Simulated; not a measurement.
# Cu2O4Ca4Br4Ga, revPBE: a self-consistent calculation at fixed positions

Program: an electronic-structure code (development build), plane waves with its own PAW datasets. The cell is a crystal's, with a point defect. It was generated, and needn't be a real material.

## Input

Lengths are in Å, energies in eV and positions fractional. Keys for the starting density, mixing and convergence are left out.

```yaml
crystal:
  lattice:
    - [0.047758, 8.044113, 0.067765]
    - [3.981417, 0.023879, -0.037978]
    - [2.063368, -2.074566, -9.029886]
  atoms:
    - { symbol: Cu, position: [0.019338, 0.90129, 0.008725], spin: 1.0 }
    - { symbol: Cu, position: [0.494228, 0.003314, 0.995876], spin: -1.0 }
    - { symbol: O, position: [0.235519, 0.030138, 0.979279] }
    - { symbol: O, position: [0.759659, 0.975853, 0.010876] }
    - { symbol: O, position: [0.983481, 0.484863, 0.990188] }
    - { symbol: O, position: [0.519583, 0.480368, 0.002956] }
    - { symbol: Ca, position: [0.28613, 0.453285, 0.158751] }
    - { symbol: Ca, position: [0.788219, 0.383927, 0.186841] }
    - { symbol: Ca, position: [0.192425, 0.582895, 0.810485] }
    - { symbol: Ca, position: [0.710442, 0.634756, 0.834803] }
    - { symbol: Br, position: [0.912988, 0.20672, 0.641828] }
    - { symbol: Br, position: [0.418773, 0.124044, 0.657794] }
    - { symbol: Br, position: [0.585939, 0.800097, 0.324546] }
    - { symbol: Br, position: [0.088023, 0.797462, 0.346099] }
    - { symbol: Ga, position: [0.361342, 0.737604, 0.488277] }
kpoints:
  mp_grid: { grid: [3, 5, 2], shift: [0.5, 0.0, 0.5] }
magnetization:
  spin_polarized: true
scf:
  occupations: { method: methfessel_paxton, width: 0.2871 }
hamiltonian:
  pseudopotentials: { kind: paw }
  xc: revpbe
total_charge: -2
basis:
  ecutwfc: 420
```

## Result

- Free energy: -37741.8015 eV per cell, -2516.1201 eV per atom (its zero depends on the PAW datasets)
- Energy extrapolated to zero smearing: -37741.8081 eV per cell
- Valence electrons: 145
- k-points at the start of the run: 15
- Spin: collinear
- Total spin moment of the cell: about -1.1 μB

Electrons near each atom are the smooth valence density's integral over a sphere (radii in Å: Cu 1.40, O 0.95, Ca 1.40, Br 1.40, Ga 1.40). The spheres may overlap, only waves up to 11 Å⁻¹ are summed, and the values aren't ionic charges. The spin moments are the program's own, from other spheres that don't overlap.

| Atom | Electrons | Spin moment, μB |
|---|---|---|
| Cu 1 | 19.57 | -0.01 |
| Cu 2 | 18.95 | -0.01 |
| O 3 | 5.70 | 0.00 |
| O 4 | 5.65 | 0.00 |
| O 5 | 5.74 | 0.00 |
| O 6 | 5.68 | 0.00 |
| Ca 7 | 8.53 | -0.06 |
| Ca 8 | 8.50 | -0.01 |
| Ca 9 | 8.49 | -0.04 |
| Ca 10 | 8.57 | -0.01 |
| Br 11 | 6.16 | 0.00 |
| Br 12 | 6.31 | -0.04 |
| Br 13 | 6.24 | -0.02 |
| Br 14 | 6.28 | -0.02 |
| Ga 15 | 12.36 | -0.05 |

Long-wave Fourier components of the smooth valence density, as its integral over the cell times exp(-iG·r), in electrons:

| h k l | d, Å | Re | Im |
|---|---|---|---|
| 0 0 1 | 8.992 | 50.4 | -1.22 |
| 1 0 0 | 7.821 | -6.20 | -10.4 |
| 1 0 -1 | 6.732 | 5.80 | 7.28 |
| 1 0 1 | 5.317 | 8.45 | 7.71 |
| 0 0 2 | 4.496 | 41.2 | 0.61 |
| 1 0 -2 | 4.364 | -6.92 | -7.91 |
| 2 0 -1 | 3.939 | 17.7 | -15.0 |
| 2 0 0 | 3.910 | 14.6 | 5.32 |
| 0 1 1 | 3.902 | 16.9 | 0.37 |
| 0 1 0 | 3.871 | 12.9 | 20.9 |
| 1 1 0 | 3.564 | 4.39 | 0.72 |
| 1 0 2 | 3.555 | -4.83 | -11.3 |
| 1 -1 -1 | 3.542 | 5.90 | -17.7 |
| 1 1 1 | 3.444 | -10.3 | 6.33 |

This state isn't known to be the ground state.
